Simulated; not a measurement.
# Si4Dy2Rh6, PBE: a self-consistent calculation at fixed positions

Program: an electronic-structure code (development build), plane waves with its own PAW datasets. The cell matches entry 1524205 of the Crystallography Open Database, at 0.993 times its volume per atom.

## Input

Lengths are in Å, energies in eV and positions fractional. Keys for the starting density, mixing and convergence are left out.

```yaml
crystal:
  lattice:
    - [10.94438171, 0.0, 0.0]
    - [-2.73609543, 4.73906092, 0.0]
    - [0.0, 0.0, 3.53208673]
  atoms:
    - { symbol: Si, position: [0.16665, 0.6667, 0.0] }
    - { symbol: Si, position: [0.66665, 0.6667, 0.0] }
    - { symbol: Si, position: [0.3333, 0.3333, 0.0] }
    - { symbol: Si, position: [0.8333, 0.3333, 0.0] }
    - { symbol: Dy, position: [0.0, 0.0, 0.0], spin: 5.0 }
    - { symbol: Dy, position: [0.5, 0.0, 0.0], spin: 5.0 }
    - { symbol: Rh, position: [0.25, 0.0, 0.5], spin: 1.0 }
    - { symbol: Rh, position: [0.75, 0.0, 0.5], spin: 1.0 }
    - { symbol: Rh, position: [0.25, 0.5, 0.5], spin: 1.0 }
    - { symbol: Rh, position: [0.75, 0.5, 0.5], spin: 1.0 }
    - { symbol: Rh, position: [0.0, 0.5, 0.5], spin: 1.0 }
    - { symbol: Rh, position: [0.5, 0.5, 0.5], spin: 1.0 }
kpoints:
  mp_grid: { grid: [2, 4, 5], shift: [0.0, 0.0, 0.0] }
magnetization:
  spin_polarized: true
scf:
  occupations: { method: fermi_dirac, width: 0.0424 }
hamiltonian:
  pseudopotentials: { kind: paw }
  xc: pbe
basis:
  ecutwfc: 420
```

## Result

- Free energy: -62182.7409 eV per cell, -5181.8951 eV per atom (its zero depends on the PAW datasets)
- Energy extrapolated to zero smearing: -62182.6809 eV per cell
- Valence electrons: 158
- k-points at the start of the run: 22 (the crystal's symmetry wasn't imposed)
- Spin: collinear
- Total spin moment of the cell: about 9.6 μB

Electrons near each atom are the smooth valence density's integral over a sphere (radii in Å: Si 1.40, Dy 1.40, Rh 1.40). The spheres may overlap, only waves up to 11 Å⁻¹ are summed, and the values aren't ionic charges. The spin moments are the program's own, from other spheres that don't overlap.

| Atom | Electrons | Spin moment, μB |
|---|---|---|
| Si 1 | 4.18 | 0.00 |
| Si 2 | 4.18 | 0.00 |
| Si 3 | 4.18 | 0.00 |
| Si 4 | 4.18 | 0.00 |
| Dy 5 | 17.78 | 4.70 |
| Dy 6 | 17.78 | 4.70 |
| Rh 7 | 16.73 | 0.00 |
| Rh 8 | 16.73 | 0.00 |
| Rh 9 | 16.73 | 0.00 |
| Rh 10 | 16.73 | 0.00 |
| Rh 11 | 16.73 | 0.00 |
| Rh 12 | 16.73 | 0.00 |

Long-wave Fourier components of the smooth valence density, as its integral over the cell times exp(-iG·r), in electrons:

| h k l | d, Å | Re | Im |
|---|---|---|---|
| 0 1 0 | 4.739 | -0.61 | 0.00 |
| 2 -1 0 | 4.739 | -0.62 | 0.00 |
| 2 0 0 | 4.739 | -0.62 | 0.00 |
| 0 0 1 | 3.532 | -38.2 | 0.00 |
| 0 1 1 | 2.832 | 42.7 | 0.00 |
| 0 1 -1 | 2.832 | 42.7 | 0.00 |
| 2 -1 1 | 2.832 | 42.7 | 0.00 |
| 2 -1 -1 | 2.832 | 42.7 | 0.00 |
| 2 0 1 | 2.832 | 42.7 | 0.00 |
| 2 0 -1 | 2.832 | 42.7 | 0.00 |
| 2 -2 0 | 2.736 | 6.59 | 0.00 |
| 2 1 0 | 2.736 | 6.59 | 0.00 |
| 4 -1 0 | 2.736 | 6.59 | 0.00 |
| 0 2 0 | 2.369 | 70.3 | 0.00 |

This state isn't known to be the ground state. An open f shell has many self-consistent states, and a run often ends in a higher one.
